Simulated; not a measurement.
# Rb3Br6Sc, BLYP: a self-consistent calculation at fixed positions

Program: an electronic-structure code (development build), plane waves with its own PAW datasets. The cell is a slab in vacuum. It was generated, and needn't be a real material.

## Input

Lengths are in Å, energies in eV and positions fractional. Keys for the starting density, mixing and convergence are left out.

```yaml
crystal:
  lattice:
    - [7.70997, 0.0, 0.0]
    - [-0.098576, 10.791507, 0.0]
    - [0.0, 0.0, 19.19753538]
  atoms:
    - { symbol: Rb, position: [0.832558, 0.64188, 0.53871063] }
    - { symbol: Rb, position: [0.882266, 0.12207, 0.55723483] }
    - { symbol: Rb, position: [0.368435, 0.884356, 0.54636088] }
    - { symbol: Br, position: [0.646633, 0.901735, 0.45307945] }
    - { symbol: Br, position: [0.406706, 0.180024, 0.54429183] }
    - { symbol: Br, position: [0.610298, 0.381503, 0.45665617] }
    - { symbol: Br, position: [0.377333, 0.638156, 0.54182067] }
    - { symbol: Br, position: [0.169927, 0.394623, 0.44276517] }
    - { symbol: Br, position: [0.121371, 0.890621, 0.44857971] }
    - { symbol: Sc, position: [0.382505, 0.388593, 0.54470684] }
kpoints:
  mp_grid: { grid: [3, 2, 1], shift: [0.0, 0.0, 0.0] }
magnetization:
  spin_polarized: false
scf:
  occupations: { method: fermi_dirac }
  lower_state_search: "off"
hamiltonian:
  pseudopotentials: { kind: paw }
  xc: blyp
efield:
  axis: 3
  dipole_correction: true
  amplitude: 0.099
basis:
  ecutwfc: 420
```

## Result

- Free energy: -28761.1800 eV per cell, -2876.1180 eV per atom (its zero depends on the PAW datasets)
- Energy extrapolated to zero smearing: -28761.1544 eV per cell
- Valence electrons: 80
- k-points at the start of the run: 4
- Spin: not polarised

Electrons near each atom are the smooth valence density's integral over a sphere (radii in Å: Rb 1.40, Br 1.40, Sc 1.40). The spheres may overlap, only waves up to 11 Å⁻¹ are summed, and the values aren't ionic charges.

| Atom | Electrons |
|---|---|
| Rb 1 | 7.42 |
| Rb 2 | 7.41 |
| Rb 3 | 7.67 |
| Br 4 | 6.07 |
| Br 5 | 6.22 |
| Br 6 | 6.10 |
| Br 7 | 6.14 |
| Br 8 | 6.04 |
| Br 9 | 6.09 |
| Sc 10 | 9.81 |

Long-wave Fourier components of the smooth valence density, as its integral over the cell times exp(-iG·r), in electrons:

| h k l | d, Å | Re | Im |
|---|---|---|---|
| 0 0 1 | 19.198 | -74.9 | 5.35 |
| 0 1 0 | 10.791 | -1.64 | -1.54 |
| 0 0 2 | 9.599 | 61.0 | -9.94 |
| 0 1 1 | 9.407 | 2.65 | 1.20 |
| 0 1 -1 | 9.407 | 0.92 | 1.36 |
| 1 0 0 | 7.710 | -13.8 | -9.18 |
| 0 1 2 | 7.172 | -3.67 | -0.28 |
| 0 1 -2 | 7.172 | -0.67 | -0.90 |
| 1 0 1 | 7.154 | 14.6 | 5.13 |
| 1 0 -1 | 7.154 | 11.8 | 11.9 |
| 0 0 3 | 6.399 | -41.9 | 13.3 |
| 1 -1 0 | 6.301 | 7.73 | 0.24 |
| 1 1 0 | 6.246 | 2.77 | 6.92 |
| 1 0 2 | 6.011 | -14.2 | -0.63 |

This state isn't known to be the ground state.
